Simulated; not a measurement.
# SnSGd, a composed functional: a self-consistent calculation at fixed positions

Program: an electronic-structure code (development build), plane waves with its own PAW datasets. The system is an isolated atom, molecule or cluster in a periodic box.

## Input

Lengths are in Å, energies in eV and positions fractional. Keys for the starting density, mixing and convergence are left out.

```yaml
crystal:
  lattice:
    - [18.293107, 0.0, 0.0]
    - [0.0, 18.293107, 0.0]
    - [0.0, 0.0, 18.293107]
  atoms:
    - { symbol: Sn, position: [0.5, 0.5, 0.5] }
    - { symbol: S, position: [0.425614121, 0.556912288, 0.393751457] }
    - { symbol: Gd, position: [0.483794198, 0.705558446, 0.393751457], spin: 7 }
kpoints:
  mp_grid: { grid: [1, 1, 1], shift: [0.0, 0.0, 0.0] }
magnetization:
  spin_polarized: true
scf:
  occupations: { method: fermi_dirac }
hamiltonian:
  pseudopotentials: { kind: paw }
  xc:
    exchange: { pbe: { weight: 1.0, kappa: 0.543, mu: 0.1364 } }
    correlation: pbe
basis:
  ecutwfc: 420
```

## Result

- Free energy: -16055.8774 eV per cell, -5351.9591 eV per atom (its zero depends on the PAW datasets)
- Energy extrapolated to zero smearing: -16055.7205 eV per cell
- Valence electrons: 38
- k-points at the start of the run: 1
- Spin: collinear
- Total spin moment of the cell: about 8.6 μB

Electrons near each atom are the smooth valence density's integral over a sphere (radii in Å: Sn 1.40, S 1.32, Gd 1.40). The spheres may overlap, only waves up to 11 Å⁻¹ are summed, and the values aren't ionic charges. The spin moments are the program's own, from other spheres that don't overlap.

| Atom | Electrons | Spin moment, μB |
|---|---|---|
| Sn 1 | 12.02 | 0.20 |
| S 2 | 5.12 | -0.01 |
| Gd 3 | 15.61 | 6.72 |

Long-wave Fourier components of the smooth valence density, as its integral over the cell times exp(-iG·r), in electrons:

| h k l | d, Å | Re | Im |
|---|---|---|---|
| 0 0 1 | 18.293 | -32.2 | -14.5 |
| 0 1 0 | 18.293 | -24.3 | 18.8 |
| 1 0 0 | 18.293 | -36.5 | -4.54 |
| 0 1 1 | 12.935 | 33.0 | -8.09 |
| 0 1 -1 | 12.935 | 10.2 | -20.9 |
| 1 0 1 | 12.935 | 28.2 | 17.3 |
| 1 0 -1 | 12.935 | 33.7 | -10.3 |
| 1 1 0 | 12.935 | 25.8 | -15.1 |
| 1 -1 0 | 12.935 | 20.6 | 21.2 |
| 1 1 1 | 10.562 | -31.8 | 4.18 |
| 1 1 -1 | 10.562 | -13.5 | 19.2 |
| 1 -1 1 | 10.562 | -5.85 | -20.6 |
| 1 -1 -1 | 10.562 | -31.5 | -12.0 |
| 0 0 2 | 9.147 | 18.2 | 21.5 |

This state isn't known to be the ground state.
